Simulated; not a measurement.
# Be8, PBE: a self-consistent calculation at fixed positions

Program: an electronic-structure code (development build), plane waves with its own PAW datasets. The cell is a slab in vacuum. It was generated, and needn't be a real material.

## Input

Lengths are in Å, energies in eV and positions fractional. Keys for the starting density, mixing and convergence are left out.

```yaml
crystal:
  lattice:
    - [2.438498, 0.0, 0.0]
    - [-1.129652, 2.060359, 0.0]
    - [0.0, 0.0, 29.62280878]
  atoms:
    - { symbol: Be, position: [0.252848, 0.816203, 0.34029804] }
    - { symbol: Be, position: [0.157911, 0.757473, 0.4707877] }
    - { symbol: Be, position: [0.187711, 0.813031, 0.58482965] }
    - { symbol: Be, position: [0.1464, 0.908737, 0.71305895] }
    - { symbol: Be, position: [0.624252, 0.380106, 0.28694106] }
    - { symbol: Be, position: [0.576514, 0.407209, 0.40978697] }
    - { symbol: Be, position: [0.651089, 0.59367, 0.5302615] }
    - { symbol: Be, position: [0.459634, 0.50461, 0.64517702] }
kpoints:
  mp_grid: { grid: [8, 9, 1], shift: [0.0, 0.5, 0.0] }
magnetization:
  spin_polarized: false
scf:
  occupations: { method: fermi_dirac }
  lower_state_search: "off"
hamiltonian:
  pseudopotentials: { kind: paw }
  xc: pbe
efield:
  axis: 3
  dipole_correction: true
basis:
  ecutwfc: 420
```

## Result

- Free energy: -739.7242 eV per cell, -92.4655 eV per atom (its zero depends on the PAW datasets)
- Energy extrapolated to zero smearing: -739.7032 eV per cell
- Valence electrons: 16
- k-points at the start of the run: 37
- Spin: not polarised

Electrons near each atom are the smooth valence density's integral over a sphere (radii in Å: Be 1.31). The spheres may overlap, only waves up to 11 Å⁻¹ are summed, and the values aren't ionic charges.

| Atom | Electrons |
|---|---|
| Be 1 | 2.14 |
| Be 2 | 2.12 |
| Be 3 | 2.25 |
| Be 4 | 1.71 |
| Be 5 | 1.98 |
| Be 6 | 1.97 |
| Be 7 | 2.26 |
| Be 8 | 2.00 |

Long-wave Fourier components of the smooth valence density, as its integral over the cell times exp(-iG·r), in electrons:

| h k l | d, Å | Re | Im |
|---|---|---|---|
| 0 0 1 | 29.623 | -10.4 | -0.15 |
| 0 0 2 | 14.811 | 0.58 | -0.09 |
| 0 0 3 | 9.874 | 2.95 | 0.53 |
| 0 0 4 | 7.406 | -0.06 | -0.65 |
| 0 0 5 | 5.925 | -1.95 | 0.23 |
| 0 0 6 | 4.937 | 0.32 | 0.34 |
| 0 0 7 | 4.232 | 1.37 | -0.47 |
| 0 0 8 | 3.703 | -0.75 | 0.06 |
| 0 0 9 | 3.291 | -0.41 | 0.40 |
| 0 0 10 | 2.962 | 0.33 | -0.42 |
| 0 0 11 | 2.693 | 0.28 | 0.02 |
| 0 0 12 | 2.469 | -0.25 | 0.34 |
| 0 0 13 | 2.279 | -0.17 | -0.33 |
| 1 0 0 | 2.138 | -0.24 | -0.25 |

This state isn't known to be the ground state.
